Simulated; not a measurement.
# Si2NaTl, LDA: a self-consistent calculation at fixed positions

Program: an electronic-structure code (development build), plane waves with its own PAW datasets. The cell is a known structure type with other elements put in, then strained and with its atoms displaced. It was generated, and needn't be a real material.

## Input

Lengths are in Å, energies in eV and positions fractional. Keys for the starting density, mixing and convergence are left out.

```yaml
crystal:
  lattice:
    - [1.790458, 3.296895, -0.003364]
    - [-1.803819, 3.304609, 0.031728]
    - [-0.053159, -2.173616, 6.013511]
  atoms:
    - { symbol: Si, position: [0.320258, 0.222518, 0.760299] }
    - { symbol: Si, position: [0.743093, 0.749382, 0.25911] }
    - { symbol: Na, position: [0.543372, 0.48963, 0.55134] }
    - { symbol: Tl, position: [0.003414, 0.872757, 0.970376] }
kpoints:
  mp_grid: { grid: [6, 6, 3], shift: [0.0, 0.5, 0.5] }
magnetization:
  spin_polarized: false
scf:
  occupations: { method: cold, width: 0.1972 }
  lower_state_search: "off"
hamiltonian:
  pseudopotentials: { kind: paw }
  xc: lda
basis:
  ecutwfc: 420
```

## Result

- Free energy: -13825.8840 eV per cell, -3456.4710 eV per atom (its zero depends on the PAW datasets)
- Energy extrapolated to zero smearing: -13825.8840 eV per cell
- Valence electrons: 30
- k-points at the start of the run: 54
- Spin: not polarised

Electrons near each atom are the smooth valence density's integral over a sphere (radii in Å: Si 1.40, Na 1.40, Tl 1.40). The spheres may overlap, only waves up to 11 Å⁻¹ are summed, and the values aren't ionic charges.

| Atom | Electrons |
|---|---|
| Si 1 | 3.73 |
| Si 2 | 3.05 |
| Na 3 | 8.78 |
| Tl 4 | 11.86 |

Long-wave Fourier components of the smooth valence density, as its integral over the cell times exp(-iG·r), in electrons:

| h k l | d, Å | Re | Im |
|---|---|---|---|
| 0 0 1 | 6.022 | 2.97 | 4.62 |
| 1 1 -1 | 3.242 | -0.18 | 3.43 |
| 0 1 0 | 3.126 | -1.48 | 4.67 |
| 1 1 0 | 3.109 | 9.36 | 3.89 |
| 1 0 0 | 3.097 | 0.11 | 1.67 |
| 0 0 2 | 3.011 | 9.65 | -1.23 |
| 1 0 -1 | 2.987 | 11.3 | -0.78 |
| 0 1 -1 | 2.965 | 9.65 | 6.12 |
| 1 1 -2 | 2.654 | 12.5 | 5.01 |
| 0 1 1 | 2.616 | 10.5 | 3.33 |
| 1 0 1 | 2.569 | 11.8 | -2.82 |
| 1 1 1 | 2.447 | -2.33 | 7.44 |
| 1 0 -2 | 2.390 | -0.62 | -4.10 |
| 0 1 -2 | 2.355 | 0.00 | -1.72 |

This state isn't known to be the ground state.
